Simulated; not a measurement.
# OsInAs3, PBEsol with spin-orbit coupling: a self-consistent calculation at fixed positions

Program: an electronic-structure code (development build), plane waves with its own PAW datasets. The cell is a known structure type with other elements put in, then strained and with its atoms displaced. It was generated, and needn't be a real material.

## Input

Lengths are in Å, energies in eV and positions fractional. Keys for the starting density, mixing and convergence are left out.

```yaml
crystal:
  lattice:
    - [4.563405, -0.010999, -0.128338]
    - [-0.010999, 4.388428, 0.09591]
    - [-0.128338, 0.09591, 4.468645]
  atoms:
    - { symbol: Os, position: [0.023756, 0.026893, 0.002713], spin: 2, spin_axis: [-0.0287, 0.02145, 0.99936] }
    - { symbol: In, position: [0.505734, 0.514366, 0.521715] }
    - { symbol: As, position: [0.997767, 0.497245, 0.500262] }
    - { symbol: As, position: [0.499909, 0.021098, 0.48281] }
    - { symbol: As, position: [0.495939, 0.482324, 0.002788] }
kpoints:
  mp_grid: { grid: [4, 4, 4], shift: [0.0, 0.0, 0.5] }
magnetization:
  noncollinear: true
  spin_orbit: true
scf:
  occupations: { method: fermi_dirac }
hamiltonian:
  pseudopotentials: { kind: paw_fr }
  xc: pbesol
basis:
  ecutwfc: 420
```

## Result

- Free energy: -31233.5578 eV per cell, -6246.7116 eV per atom (its zero depends on the PAW datasets)
- Energy extrapolated to zero smearing: -31233.4853 eV per cell
- Valence electrons: 74
- k-points at the start of the run: 64
- Spin: spinor wavefunctions, with every site's spin moment under 0.01 μB

Electrons near each atom are the smooth valence density's integral over a sphere (radii in Å: Os 1.40, In 1.40, As 1.40). The spheres may overlap, only waves up to 11 Å⁻¹ are summed, and the values aren't ionic charges.

| Atom | Electrons |
|---|---|
| Os 1 | 14.31 |
| In 2 | 13.05 |
| As 3 | 14.34 |
| As 4 | 14.51 |
| As 5 | 14.45 |

Long-wave Fourier components of the smooth valence density, as its integral over the cell times exp(-iG·r), in electrons:

| h k l | d, Å | Re | Im |
|---|---|---|---|
| 1 0 0 | 4.558 | -10.0 | -1.64 |
| 0 0 1 | 4.460 | -9.71 | -0.39 |
| 0 1 0 | 4.385 | -9.96 | -4.34 |
| 1 0 -1 | 3.282 | 7.18 | -2.26 |
| 0 1 1 | 3.197 | 6.78 | -4.16 |
| 1 -1 0 | 3.165 | 7.05 | -1.61 |
| 1 1 0 | 3.155 | 6.43 | -1.56 |
| 1 0 1 | 3.101 | 6.53 | -2.01 |
| 0 1 -1 | 3.062 | 6.95 | 0.26 |
| 1 -1 -1 | 2.671 | 28.9 | -1.38 |
| 1 1 -1 | 2.586 | 27.3 | -2.82 |
| 1 1 1 | 2.566 | 27.6 | 0.29 |
| 1 -1 1 | 2.499 | 27.0 | 1.70 |
| 2 0 0 | 2.279 | 36.0 | -1.66 |

This state isn't known to be the ground state.
